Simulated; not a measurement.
# Fe6Sr8, r2SCAN: a self-consistent calculation at fixed positions

Program: an electronic-structure code (development build), plane waves with its own PAW datasets. The cell is a known structure type with other elements put in, at an estimated volume. It was generated, and needn't be a real material.

## Input

Lengths are in Å, energies in eV and positions fractional. Keys for the starting density, mixing and convergence are left out.

```yaml
crystal:
  lattice:
    - [0.0, 5.72054521, 5.72054521]
    - [5.72054521, 0.0, 5.72054521]
    - [5.72054521, 5.72054521, 0.0]
  atoms:
    - { symbol: Fe, position: [0.125, 0.125, 0.125] }
    - { symbol: Fe, position: [0.875, 0.875, 0.875] }
    - { symbol: Fe, position: [0.5, 0.5, 0.5] }
    - { symbol: Fe, position: [0.0, 0.5, 0.5] }
    - { symbol: Fe, position: [0.5, 0.5, 0.0] }
    - { symbol: Fe, position: [0.5, 0.0, 0.5] }
    - { symbol: Sr, position: [0.255, 0.255, 0.255] }
    - { symbol: Sr, position: [0.265, 0.745, 0.745] }
    - { symbol: Sr, position: [0.255, 0.255, 0.735] }
    - { symbol: Sr, position: [0.745, 0.265, 0.745] }
    - { symbol: Sr, position: [0.735, 0.255, 0.255] }
    - { symbol: Sr, position: [0.745, 0.745, 0.745] }
    - { symbol: Sr, position: [0.255, 0.735, 0.255] }
    - { symbol: Sr, position: [0.745, 0.745, 0.265] }
kpoints:
  mp_grid: { grid: [3, 3, 3], shift: [0.0, 0.0, 0.0] }
magnetization:
  spin_polarized: false
scf:
  occupations: { method: fermi_dirac }
  lower_state_search: "off"
hamiltonian:
  pseudopotentials: { kind: paw }
  xc: r2scan
basis:
  ecutwfc: 500
```

## Result

- Free energy: -55329.2361 eV per cell, -3952.0883 eV per atom (its zero depends on the PAW datasets)
- Energy extrapolated to zero smearing: -55328.5922 eV per cell
- Valence electrons: 176
- k-points at the start of the run: 4
- Spin: not polarised

Electrons near each atom are the smooth valence density's integral over a sphere (radii in Å: Fe 1.40, Sr 1.40). The spheres may overlap, only waves up to 11 Å⁻¹ are summed, and the values aren't ionic charges.

| Atom | Electrons |
|---|---|
| Fe 1 | 15.60 |
| Fe 2 | 15.60 |
| Fe 3 | 15.56 |
| Fe 4 | 15.56 |
| Fe 5 | 15.56 |
| Fe 6 | 15.56 |
| Sr 7 | 8.24 |
| Sr 8 | 8.24 |
| Sr 9 | 8.24 |
| Sr 10 | 8.24 |
| Sr 11 | 8.24 |
| Sr 12 | 8.24 |
| Sr 13 | 8.24 |
| Sr 14 | 8.24 |

Long-wave Fourier components of the smooth valence density, as its integral over the cell times exp(-iG·r), in electrons:

| h k l | d, Å | Re | Im |
|---|---|---|---|
| 1 1 1 | 6.606 | 11.8 | 0.00 |
| 0 1 0 | 6.606 | -11.8 | 0.00 |
| 1 0 0 | 6.606 | -11.8 | 0.00 |
| 0 0 1 | 6.606 | -11.8 | 0.00 |
| 1 2 1 | 4.045 | -26.8 | 0.00 |
| 2 1 1 | 4.045 | -26.8 | 0.00 |
| 0 1 -1 | 4.045 | 26.8 | 0.00 |
| 1 0 -1 | 4.045 | 26.8 | 0.00 |
| 1 1 2 | 4.045 | -26.8 | 0.00 |
| 1 -1 0 | 4.045 | 26.8 | 0.00 |
| 0 2 1 | 3.450 | -41.6 | 0.00 |
| 1 2 2 | 3.450 | -41.6 | 0.00 |
| 2 0 1 | 3.450 | -41.6 | 0.00 |
| 2 1 2 | 3.450 | -41.6 | 0.00 |

This state isn't known to be the ground state.
